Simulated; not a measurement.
# Zn4Pd2O8, r2SCAN: a self-consistent calculation at fixed positions

Program: an electronic-structure code (development build), plane waves with its own PAW datasets. The cell is strained, with displaced atoms. It was generated, and needn't be a real material.

## Input

Lengths are in Å, energies in eV and positions fractional. Keys for the starting density, mixing and convergence are left out.

```yaml
crystal:
  lattice:
    - [0.022446, 4.285392, 4.277617]
    - [4.252317, 0.027218, 4.272844]
    - [4.262279, 4.290581, 0.017257]
  atoms:
    - { symbol: Zn, position: [0.500688, 0.50909, 0.500071] }
    - { symbol: Zn, position: [0.002205, 0.496095, 0.506777] }
    - { symbol: Zn, position: [0.497624, 0.506054, 0.997875] }
    - { symbol: Zn, position: [0.494788, 0.010089, 0.498005] }
    - { symbol: Pd, position: [0.875407, 0.879777, 0.875429] }
    - { symbol: Pd, position: [0.121556, 0.130502, 0.125] }
    - { symbol: O, position: [0.24528, 0.247717, 0.253441] }
    - { symbol: O, position: [0.247455, 0.754157, 0.742795] }
    - { symbol: O, position: [0.250813, 0.247562, 0.752193] }
    - { symbol: O, position: [0.753451, 0.237731, 0.756578] }
    - { symbol: O, position: [0.754126, 0.250253, 0.244812] }
    - { symbol: O, position: [0.756493, 0.752047, 0.743344] }
    - { symbol: O, position: [0.243045, 0.755559, 0.250686] }
    - { symbol: O, position: [0.751982, 0.748273, 0.242527] }
kpoints:
  mp_grid: { grid: [4, 4, 4], shift: [0.0, 0.0, 0.0] }
magnetization:
  spin_polarized: false
scf:
  occupations: { method: tetrahedron }
  lower_state_search: "off"
hamiltonian:
  pseudopotentials: { kind: paw }
  xc: r2scan
basis:
  ecutwfc: 500
```

## Result

- Free energy: -31810.2334 eV per cell, -2272.1595 eV per atom (its zero depends on the PAW datasets)
- Valence electrons: 132
- k-points at the start of the run: 36
- Spin: not polarised

Electrons near each atom are the smooth valence density's integral over a sphere (radii in Å: Zn 1.40, Pd 1.40, O 0.95). The spheres may overlap, only waves up to 11 Å⁻¹ are summed, and the values aren't ionic charges.

| Atom | Electrons |
|---|---|
| Zn 1 | 11.39 |
| Zn 2 | 11.41 |
| Zn 3 | 11.34 |
| Zn 4 | 11.40 |
| Pd 5 | 18.57 |
| Pd 6 | 18.46 |
| O 7 | 5.73 |
| O 8 | 5.73 |
| O 9 | 5.73 |
| O 10 | 5.77 |
| O 11 | 5.73 |
| O 12 | 5.70 |
| O 13 | 5.71 |
| O 14 | 5.73 |

Long-wave Fourier components of the smooth valence density, as its integral over the cell times exp(-iG·r), in electrons:

| h k l | d, Å | Re | Im |
|---|---|---|---|
| 1 1 1 | 4.947 | -1.02 | 0.47 |
| 0 0 1 | 4.921 | 0.75 | 0.41 |
| 1 0 0 | 4.913 | 1.87 | -0.40 |
| 0 1 0 | 4.905 | 1.47 | -0.55 |
| 1 0 1 | 4.274 | 0.38 | 1.18 |
| 1 1 0 | 4.266 | 0.24 | -0.49 |
| 0 1 1 | 4.246 | -0.05 | -0.09 |
| 2 1 1 | 3.027 | -22.8 | -0.94 |
| 1 1 2 | 3.024 | -22.7 | 0.84 |
| 1 2 1 | 3.014 | -22.8 | 0.04 |
| 0 1 -1 | 3.012 | 22.8 | -0.47 |
| 1 0 -1 | 3.005 | 22.7 | 0.93 |
| 1 -1 0 | 3.001 | 22.7 | 1.12 |
| 2 1 2 | 2.585 | -31.0 | 1.50 |

This state isn't known to be the ground state.
